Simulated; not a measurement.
# WIn3Mg, PBE: a self-consistent calculation at fixed positions

Program: an electronic-structure code (development build), plane waves with its own PAW datasets. The cell is a known structure type with other elements put in, then strained and with its atoms displaced. It was generated, and needn't be a real material.

## Input

Lengths are in Å, energies in eV and positions fractional. Keys for the starting density, mixing and convergence are left out.

```yaml
crystal:
  lattice:
    - [0.003618, 4.388492, 0.00208]
    - [4.379711, 0.003618, -0.007943]
    - [2.20236, 2.193255, -5.928809]
  atoms:
    - { symbol: W, position: [0.936846, 0.992385, 0.075593] }
    - { symbol: In, position: [0.633586, 0.585799, 0.781661] }
    - { symbol: In, position: [0.320726, 0.372075, 0.235144] }
    - { symbol: In, position: [0.754963, 0.277398, 0.490337] }
    - { symbol: Mg, position: [0.268555, 0.774205, 0.491978] }
kpoints:
  mp_grid: { grid: [5, 5, 3], shift: [0.0, 0.0, 0.0] }
magnetization:
  spin_polarized: false
scf:
  occupations: { method: fermi_dirac }
  lower_state_search: "off"
hamiltonian:
  pseudopotentials: { kind: paw }
  xc: pbe
basis:
  ecutwfc: 420
```

## Result

- Free energy: -29095.9622 eV per cell, -5819.1924 eV per atom (its zero depends on the PAW datasets)
- Energy extrapolated to zero smearing: -29095.8746 eV per cell
- Valence electrons: 63
- k-points at the start of the run: 38
- Spin: not polarised

Electrons near each atom are the smooth valence density's integral over a sphere (radii in Å: W 1.40, In 1.40, Mg 1.40). The spheres may overlap, only waves up to 11 Å⁻¹ are summed, and the values aren't ionic charges.

| Atom | Electrons |
|---|---|
| W 1 | 11.91 |
| In 2 | 11.60 |
| In 3 | 11.79 |
| In 4 | 11.72 |
| Mg 5 | 9.09 |

Long-wave Fourier components of the smooth valence density, as its integral over the cell times exp(-iG·r), in electrons:

| h k l | d, Å | Re | Im |
|---|---|---|---|
| 0 0 1 | 5.926 | -6.30 | -6.64 |
| 1 0 0 | 4.117 | -2.13 | 3.75 |
| 1 0 1 | 4.114 | -6.58 | -3.77 |
| 0 1 1 | 4.113 | -4.71 | -3.74 |
| 0 1 0 | 4.103 | -5.40 | -2.89 |
| 1 1 1 | 3.103 | 7.57 | 5.77 |
| 1 -1 0 | 3.098 | 6.96 | 1.43 |
| 0 0 2 | 2.963 | 4.18 | -2.64 |
| 0 1 2 | 2.939 | 12.7 | -5.76 |
| 1 0 -1 | 2.938 | 15.8 | 7.05 |
| 1 0 2 | 2.935 | 9.52 | -3.16 |
| 0 1 -1 | 2.928 | 13.6 | 5.27 |
| 1 1 2 | 2.751 | 24.3 | -4.05 |
| 1 -1 -1 | 2.749 | 15.7 | 5.10 |

This state isn't known to be the ground state.
